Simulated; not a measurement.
# AuHo, r2SCAN: a self-consistent calculation at fixed positions

Program: an electronic-structure code (development build), plane waves with its own PAW datasets. The cell is a known structure type with other elements put in, then strained and with its atoms displaced. It was generated, and needn't be a real material.

## Input

Lengths are in Å, energies in eV and positions fractional. Keys for the starting density, mixing and convergence are left out.

```yaml
crystal:
  lattice:
    - [3.577002, -0.075596, 0.070373]
    - [-0.075596, 3.584615, 0.055809]
    - [0.070373, 0.055809, 3.744851]
  atoms:
    - { symbol: Au, position: [0.043256, 0.077336, 0.995559] }
    - { symbol: Ho, position: [0.504154, 0.434505, 0.538528] }
kpoints:
  mp_grid: { grid: [5, 5, 5], shift: [0.5, 0.5, 0.5] }
magnetization:
  spin_polarized: false
scf:
  occupations: { method: fermi_dirac }
  lower_state_search: standard
hamiltonian:
  pseudopotentials: { kind: paw }
  xc: r2scan
basis:
  ecutwfc: 500
```

## Result

- Free energy: -24492.8160 eV per cell, -12246.4080 eV per atom (its zero depends on the PAW datasets)
- Energy extrapolated to zero smearing: -24492.6232 eV per cell
- Valence electrons: 40
- k-points at the start of the run: 63
- Spin: not polarised

Electrons near each atom are the smooth valence density's integral over a sphere (radii in Å: Au 1.40, Ho 1.40). The spheres may overlap, only waves up to 11 Å⁻¹ are summed, and the values aren't ionic charges.

| Atom | Electrons |
|---|---|
| Au 1 | 17.96 |
| Ho 2 | 18.98 |

Long-wave Fourier components of the smooth valence density, as the integral over the cell of the density times exp(-iG·r), in electrons:

| h k l | d, Å | Re | Im |
|---|---|---|---|
| 0 0 1 | 3.741 | -1.12 | 4.11 |
| 0 1 0 | 3.581 | -1.93 | -12.4 |
| 1 0 0 | 3.573 | -2.08 | -3.25 |
| 1 0 1 | 2.636 | 21.9 | -5.75 |
| 0 1 1 | 2.629 | 21.3 | -2.47 |
| 1 -1 0 | 2.585 | 20.9 | -3.01 |
| 0 1 -1 | 2.547 | 18.1 | 2.39 |
| 1 0 -1 | 2.534 | 21.0 | -0.37 |
| 1 1 0 | 2.476 | 17.8 | -2.20 |
| 1 -1 1 | 2.133 | -0.45 | 8.28 |
| 1 -1 -1 | 2.121 | -2.42 | 3.39 |
| 1 1 1 | 2.114 | -4.34 | -6.54 |
| 1 1 -1 | 2.020 | -2.80 | -10.6 |
| 0 0 2 | 1.871 | 13.9 | -3.64 |

This state isn't known to be the ground state. Spin polarisation was switched off, and a magnetic state may lie much lower.
